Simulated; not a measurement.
# Fe2In4, PBE: a self-consistent calculation at fixed positions

Program: an electronic-structure code (development build), plane waves with its own PAW datasets. The cell is a known structure type with other elements put in, at an estimated volume. It was generated, and needn't be a real material.

## Input

Lengths are in Å, energies in eV and positions fractional. Keys for the starting density, mixing and convergence are left out.

```yaml
crystal:
  lattice:
    - [-3.524117, 3.524117, 3.088638]
    - [3.524117, -3.524117, 3.088638]
    - [3.524117, 3.524117, -3.088638]
  atoms:
    - { symbol: Fe, position: [0.25, 0.25, 0.0] }
    - { symbol: Fe, position: [0.75, 0.75, 0.0] }
    - { symbol: In, position: [0.6728, 0.1728, 0.8456] }
    - { symbol: In, position: [0.1728, 0.3272, 0.5] }
    - { symbol: In, position: [0.3272, 0.8272, 0.1544] }
    - { symbol: In, position: [0.8272, 0.6728, 0.5] }
kpoints:
  mp_grid: { grid: [4, 4, 4], shift: [0.5, 0.5, 0.5] }
magnetization:
  spin_polarized: false
scf:
  occupations: { method: fermi_dirac, width: 0.049 }
  lower_state_search: "off"
hamiltonian:
  pseudopotentials: { kind: paw }
  xc: pbe
basis:
  ecutwfc: 420
```

## Result

- Free energy: -31348.5646 eV per cell, -5224.7608 eV per atom (its zero depends on the PAW datasets)
- Energy extrapolated to zero smearing: -31348.5015 eV per cell
- Valence electrons: 84
- k-points at the start of the run: 11
- Spin: not polarised

Electrons near each atom are the smooth valence density's integral over a sphere (radii in Å: Fe 1.40, In 1.40). The spheres may overlap, only waves up to 11 Å⁻¹ are summed, and the values aren't ionic charges.

| Atom | Electrons |
|---|---|
| Fe 1 | 15.16 |
| Fe 2 | 15.16 |
| In 3 | 11.30 |
| In 4 | 11.30 |
| In 5 | 11.30 |
| In 6 | 11.30 |

Long-wave Fourier components of the smooth valence density, as its integral over the cell times exp(-iG·r), in electrons:

| h k l | d, Å | Re | Im |
|---|---|---|---|
| 0 0 1 | 4.984 | 19.1 | 0.00 |
| 1 -1 0 | 4.984 | 19.1 | 0.00 |
| 1 -1 1 | 3.524 | 5.47 | 0.00 |
| 1 -1 -1 | 3.524 | 5.47 | 0.00 |
| 1 1 -1 | 3.089 | 7.64 | 0.00 |
| 0 1 1 | 2.808 | 20.7 | 0.00 |
| 0 1 -2 | 2.808 | -20.7 | 0.00 |
| 1 0 1 | 2.808 | -20.7 | 0.00 |
| 1 0 -2 | 2.808 | 20.7 | 0.00 |
| 1 -2 0 | 2.808 | -20.7 | 0.00 |
| 1 -2 1 | 2.808 | 20.7 | 0.00 |
| 2 -1 0 | 2.808 | 20.7 | 0.00 |
| 2 -1 -1 | 2.808 | -20.7 | 0.00 |
| 0 2 -1 | 2.625 | -26.6 | 0.00 |

This state isn't known to be the ground state.
